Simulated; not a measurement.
# Gd2S4Rb2, r2SCAN +U: a self-consistent calculation at fixed positions

Program: an electronic-structure code (development build), plane waves with its own PAW datasets. The cell matches entry 4030796 of the Crystallography Open Database, at 0.975 times its volume per atom.

## Input

Lengths are in Å, energies in eV and positions fractional. Keys for the starting density, mixing and convergence are left out.

```yaml
crystal:
  lattice:
    - [4.07564297, 2.35306404, 15.13904028]
    - [-2.03782149, 1.17653202, 7.56952014]
    - [0.0, -2.35307396, 7.56952014]
  atoms:
    - { symbol: Gd, position: [0.25, 0.5, 0.5] }
    - { symbol: Gd, position: [0.75, 0.5, 0.5] }
    - { symbol: S, position: [0.116, 0.232, 0.232] }
    - { symbol: S, position: [0.616, 0.232, 0.232] }
    - { symbol: S, position: [0.384, 0.768, 0.768] }
    - { symbol: S, position: [0.884, 0.768, 0.768] }
    - { symbol: Rb, position: [0.0, 0.0, 0.0] }
    - { symbol: Rb, position: [0.5, 0.0, 0.0] }
kpoints:
  mp_grid: { grid: [3, 5, 5], shift: [0.0, 0.5, 0.5] }
magnetization:
  spin_polarized: true
scf:
  occupations: { method: gaussian, width: 0.0299 }
hamiltonian:
  pseudopotentials: { kind: paw }
  xc: r2scan
  hubbard: { projectors: atomic, sites: [{ species: Gd, l: f, u_eff: 6.3 }] }
basis:
  ecutwfc: 500
```

## Result

- Free energy: -28888.1778 eV per cell, -3611.0222 eV per atom (its zero depends on the PAW datasets)
- Energy extrapolated to zero smearing: -28888.1778 eV per cell
- Valence electrons: 78
- k-points at the start of the run: 38 (the crystal's symmetry wasn't imposed)
- Spin: collinear
- Total spin moment of the cell: about 0.0 μB

Electrons near each atom are the smooth valence density's integral over a sphere (radii in Å: Gd 1.40, S 1.32, Rb 1.40). The spheres may overlap, only waves up to 11 Å⁻¹ are summed, and the values aren't ionic charges. The spin moments are the program's own, from other spheres that don't overlap.

| Atom | Electrons | Spin moment, μB |
|---|---|---|
| Gd 1 | 15.61 | -7.02 |
| Gd 2 | 15.61 | 7.02 |
| S 3 | 5.43 | 0.02 |
| S 4 | 5.43 | -0.02 |
| S 5 | 5.43 | 0.02 |
| S 6 | 5.43 | -0.02 |
| Rb 7 | 7.49 | 0.00 |
| Rb 8 | 7.49 | 0.00 |

Long-wave Fourier components of the smooth valence density, as its integral over the cell times exp(-iG·r), in electrons:

| h k l | d, Å | Re | Im |
|---|---|---|---|
| 2 1 1 | 7.569 | -23.9 | 0.00 |
| 4 2 2 | 3.785 | 23.4 | 0.00 |
| 0 1 0 | 3.488 | -11.7 | 0.00 |
| 2 0 0 | 3.488 | -11.7 | 0.00 |
| 0 0 1 | 3.488 | -11.7 | 0.00 |
| 2 0 1 | 3.370 | 19.6 | 0.00 |
| 0 1 1 | 3.370 | 19.6 | 0.00 |
| 2 1 0 | 3.370 | 19.6 | 0.00 |
| 2 2 1 | 2.998 | 38.8 | 0.00 |
| 4 1 1 | 2.998 | 38.8 | 0.00 |
| 2 1 2 | 2.998 | 38.8 | 0.00 |
| 4 1 2 | 2.787 | -6.84 | 0.00 |
| 2 2 2 | 2.787 | -6.84 | 0.00 |
| 4 2 1 | 2.787 | -6.84 | 0.00 |

This state isn't known to be the ground state.
